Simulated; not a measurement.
# Zn3Ca6N6, PBE: a self-consistent calculation at fixed positions

Program: an electronic-structure code (development build), plane waves with its own PAW datasets. The cell is a slab in vacuum. It was generated, and needn't be a real material.

## Input

Lengths are in Å, energies in eV and positions fractional. Keys for the starting density, mixing and convergence are left out.

```yaml
crystal:
  lattice:
    - [6.930103, 0.0, 0.0]
    - [0.924907, 3.567462, 0.0]
    - [0.0, 0.0, 17.682188]
  atoms:
    - { symbol: Zn, position: [0.166252, 0.775977, 0.139551] }
    - { symbol: Zn, position: [0.317826, 0.672818, 0.330895] }
    - { symbol: Zn, position: [0.507217, 0.325604, 0.531528] }
    - { symbol: Ca, position: [0.329014, 0.358012, 0.020504] }
    - { symbol: Ca, position: [0.515799, 0.118725, 0.203821] }
    - { symbol: Ca, position: [0.724579, 0.851413, 0.395585] }
    - { symbol: Ca, position: [0.741629, 0.606463, 0.072895] }
    - { symbol: Ca, position: [0.91932, 0.344962, 0.284526] }
    - { symbol: Ca, position: [0.133087, 0.093132, 0.469876] }
    - { symbol: "N", position: [0.875972, 0.948396, 0.167701] }
    - { symbol: "N", position: [0.099852, 0.621595, 0.370061] }
    - { symbol: "N", position: [0.221437, 0.381564, 0.561688] }
    - { symbol: "N", position: [0.42866, 0.669214, 0.128308] }
    - { symbol: "N", position: [0.603386, 0.416712, 0.315642] }
    - { symbol: "N", position: [0.807024, 0.24671, 0.50658] }
kpoints:
  mp_grid: { grid: [3, 5, 1], shift: [0.5, 0.5, 0.0] }
magnetization:
  spin_polarized: false
scf:
  occupations: { method: fermi_dirac }
  lower_state_search: "off"
hamiltonian:
  pseudopotentials: { kind: paw }
  xc: pbe
basis:
  ecutwfc: 420
```

## Result

- Free energy: -23161.4206 eV per cell, -1544.0947 eV per atom (its zero depends on the PAW datasets)
- Energy extrapolated to zero smearing: -23161.2625 eV per cell
- Valence electrons: 126
- k-points at the start of the run: 8
- Spin: not polarised

Electrons near each atom are the smooth valence density's integral over a sphere (radii in Å: Zn 1.40, Ca 1.40, N 1.02). The spheres may overlap, only waves up to 11 Å⁻¹ are summed, and the values aren't ionic charges.

| Atom | Electrons |
|---|---|
| Zn 1 | 11.86 |
| Zn 2 | 12.01 |
| Zn 3 | 11.27 |
| Ca 4 | 8.47 |
| Ca 5 | 8.67 |
| Ca 6 | 8.57 |
| Ca 7 | 8.51 |
| Ca 8 | 8.66 |
| Ca 9 | 8.74 |
| N 10 | 4.63 |
| N 11 | 4.86 |
| N 12 | 4.46 |
| N 13 | 4.90 |
| N 14 | 4.77 |
| N 15 | 4.48 |

Long-wave Fourier components of the smooth valence density, as the integral over the cell of the density times exp(-iG·r), in electrons:

| h k l | d, Å | Re | Im |
|---|---|---|---|
| 0 0 1 | 17.682 | -17.2 | -63.3 |
| 0 0 2 | 8.841 | 13.5 | -9.07 |
| 1 0 0 | 6.708 | -9.29 | -9.46 |
| 1 0 1 | 6.272 | -2.30 | -1.43 |
| 1 0 -1 | 6.272 | -0.68 | -1.81 |
| 0 0 3 | 5.894 | -9.99 | -9.76 |
| 1 0 2 | 5.344 | -8.35 | 1.37 |
| 1 0 -2 | 5.344 | -0.10 | -10.8 |
| 1 0 3 | 4.428 | -0.70 | -8.49 |
| 1 0 -3 | 4.428 | -1.66 | 6.45 |
| 0 0 4 | 4.420 | -2.68 | -19.0 |
| 1 0 4 | 3.691 | -8.54 | 13.9 |
| 1 0 -4 | 3.691 | -3.45 | -5.69 |
| 0 1 0 | 3.567 | -12.9 | -1.04 |

This state isn't known to be the ground state.
